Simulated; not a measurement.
# AgOW2B4, RPBE: a self-consistent calculation at fixed positions

Program: an electronic-structure code (development build), plane waves with its own PAW datasets. The cell is a stack of two films. It was generated, and needn't be a real material.

## Input

Lengths are in Å, energies in eV and positions fractional. Keys for the starting density, mixing and convergence are left out.

```yaml
crystal:
  lattice:
    - [3.214923, 0.007177, -0.002494]
    - [0.00721, 3.230612, -0.004726]
    - [-0.00615, -0.011603, 7.945474]
  atoms:
    - { symbol: Ag, position: [0.591838, 0.348881, 0.16839] }
    - { symbol: O, position: [0.145458, 0.838142, 0.164883] }
    - { symbol: W, position: [0.633923, 0.891593, 0.638762] }
    - { symbol: W, position: [0.131556, 0.894151, 0.928922] }
    - { symbol: B, position: [0.095573, 0.415599, 0.533429] }
    - { symbol: B, position: [0.598265, 0.384295, 0.824152] }
    - { symbol: B, position: [0.624245, 0.411481, 0.433235] }
    - { symbol: B, position: [0.025294, 0.37596, 0.731027] }
kpoints:
  mp_grid: { grid: [6, 6, 3], shift: [0.5, 0.0, 0.0] }
magnetization:
  spin_polarized: false
scf:
  occupations: { method: fermi_dirac }
  lower_state_search: "off"
hamiltonian:
  pseudopotentials: { kind: paw }
  xc: rpbe
basis:
  ecutwfc: 420
```

## Result

- Free energy: -29586.4182 eV per cell, -3698.3023 eV per atom (its zero depends on the PAW datasets)
- Energy extrapolated to zero smearing: -29586.3624 eV per cell
- Valence electrons: 65
- k-points at the start of the run: 54
- Spin: not polarised

Electrons near each atom are the smooth valence density's integral over a sphere (radii in Å: Ag 1.40, O 0.95, W 1.40, B 1.15). The spheres may overlap, only waves up to 11 Å⁻¹ are summed, and the values aren't ionic charges.

| Atom | Electrons |
|---|---|
| Ag 1 | 18.33 |
| O 2 | 5.72 |
| W 3 | 13.06 |
| W 4 | 12.97 |
| B 5 | 3.44 |
| B 6 | 3.57 |
| B 7 | 3.09 |
| B 8 | 3.99 |

Long-wave Fourier components of the smooth valence density, as its integral over the cell times exp(-iG·r), in electrons:

| h k l | d, Å | Re | Im |
|---|---|---|---|
| 0 0 1 | 7.945 | 10.7 | -0.82 |
| 0 0 2 | 3.973 | -5.86 | -17.1 |
| 0 1 0 | 3.231 | 2.22 | -0.69 |
| 1 0 0 | 3.215 | -7.67 | 4.62 |
| 0 1 -1 | 2.996 | 10.5 | -10.5 |
| 0 1 1 | 2.990 | -8.48 | 8.51 |
| 1 0 -1 | 2.982 | 1.63 | -12.7 |
| 1 0 1 | 2.979 | 3.85 | -0.18 |
| 0 0 3 | 2.648 | -10.6 | 7.75 |
| 0 1 -2 | 2.510 | 7.51 | 2.73 |
| 0 1 2 | 2.503 | 0.75 | 7.04 |
| 1 0 -2 | 2.501 | -2.35 | -16.0 |
| 1 0 2 | 2.497 | 15.2 | 5.50 |
| 1 1 0 | 2.284 | 12.7 | 3.38 |

This state isn't known to be the ground state.
